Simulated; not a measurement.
# Pr2P2Se2, PBE: a self-consistent calculation at fixed positions

Program: an electronic-structure code (development build), plane waves with its own PAW datasets. The cell is a known structure type with other elements put in, then strained and with its atoms displaced. It was generated, and needn't be a real material.

## Input

Lengths are in Å, energies in eV and positions fractional. Keys for the starting density, mixing and convergence are left out.

```yaml
crystal:
  lattice:
    - [-0.010667, -0.026069, 5.198919]
    - [3.664139, -0.035631, -0.00766]
    - [1.773952, 6.574435, -2.636627]
  atoms:
    - { symbol: Pr, position: [0.63316, 0.866476, 0.249864], spin: 2.0 }
    - { symbol: Pr, position: [0.392478, 0.116669, 0.758015], spin: -2.0 }
    - { symbol: P, position: [0.206839, 0.499307, 0.997092], spin: 0.0 }
    - { symbol: P, position: [0.783105, 0.494234, 0.001503], spin: 0.0 }
    - { symbol: Se, position: [0.209582, 0.795236, 0.417623], spin: 0.0 }
    - { symbol: Se, position: [0.805407, 0.204338, 0.576238], spin: 0.0 }
kpoints:
  mp_grid: { grid: [4, 5, 3], shift: [0.5, 0.5, 0.0] }
magnetization:
  spin_polarized: true
scf:
  occupations: { method: fermi_dirac }
hamiltonian:
  pseudopotentials: { kind: paw }
  xc: pbe
basis:
  ecutwfc: 420
```

## Result

- Free energy: -26324.5092 eV per cell, -4387.4182 eV per atom (its zero depends on the PAW datasets)
- Energy extrapolated to zero smearing: -26324.3268 eV per cell
- Valence electrons: 68
- k-points at the start of the run: 30
- Spin: collinear
- Total spin moment of the cell: about 0.0 μB

Electrons near each atom are the smooth valence density's integral over a sphere (radii in Å: Pr 1.40, P 1.39, Se 1.40). The spheres may overlap, only waves up to 11 Å⁻¹ are summed, and the values aren't ionic charges. The spin moments are the program's own, from other spheres that don't overlap.

| Atom | Electrons | Spin moment, μB |
|---|---|---|
| Pr 1 | 10.59 | 1.54 |
| Pr 2 | 10.57 | -1.56 |
| P 3 | 4.59 | 0.00 |
| P 4 | 4.69 | 0.00 |
| Se 5 | 15.12 | 0.00 |
| Se 6 | 15.13 | -0.01 |

Long-wave Fourier components of the smooth valence density, as its integral over the cell times exp(-iG·r), in electrons:

| h k l | d, Å | Re | Im |
|---|---|---|---|
| 0 0 1 | 6.578 | -17.0 | -0.47 |
| 1 0 -1 | 4.852 | -5.92 | 0.40 |
| 1 0 0 | 4.818 | -3.44 | 0.73 |
| 0 1 0 | 3.547 | 11.7 | 0.44 |
| 0 1 1 | 3.512 | 10.2 | 0.26 |
| 1 0 -2 | 3.369 | -5.09 | 1.05 |
| 1 0 1 | 3.335 | -7.12 | -0.39 |
| 0 0 2 | 3.289 | 4.18 | 1.16 |
| 1 -1 -1 | 3.001 | 9.81 | -0.28 |
| 1 1 0 | 2.989 | 9.95 | -0.75 |
| 0 1 -1 | 2.839 | -24.9 | -0.32 |
| 0 1 2 | 2.785 | -23.0 | -0.66 |
| 1 1 -1 | 2.744 | -18.6 | 1.14 |
| 1 -1 0 | 2.740 | -18.0 | 0.84 |

This state isn't known to be the ground state. An open f shell has many self-consistent states, and a run often ends in a higher one.
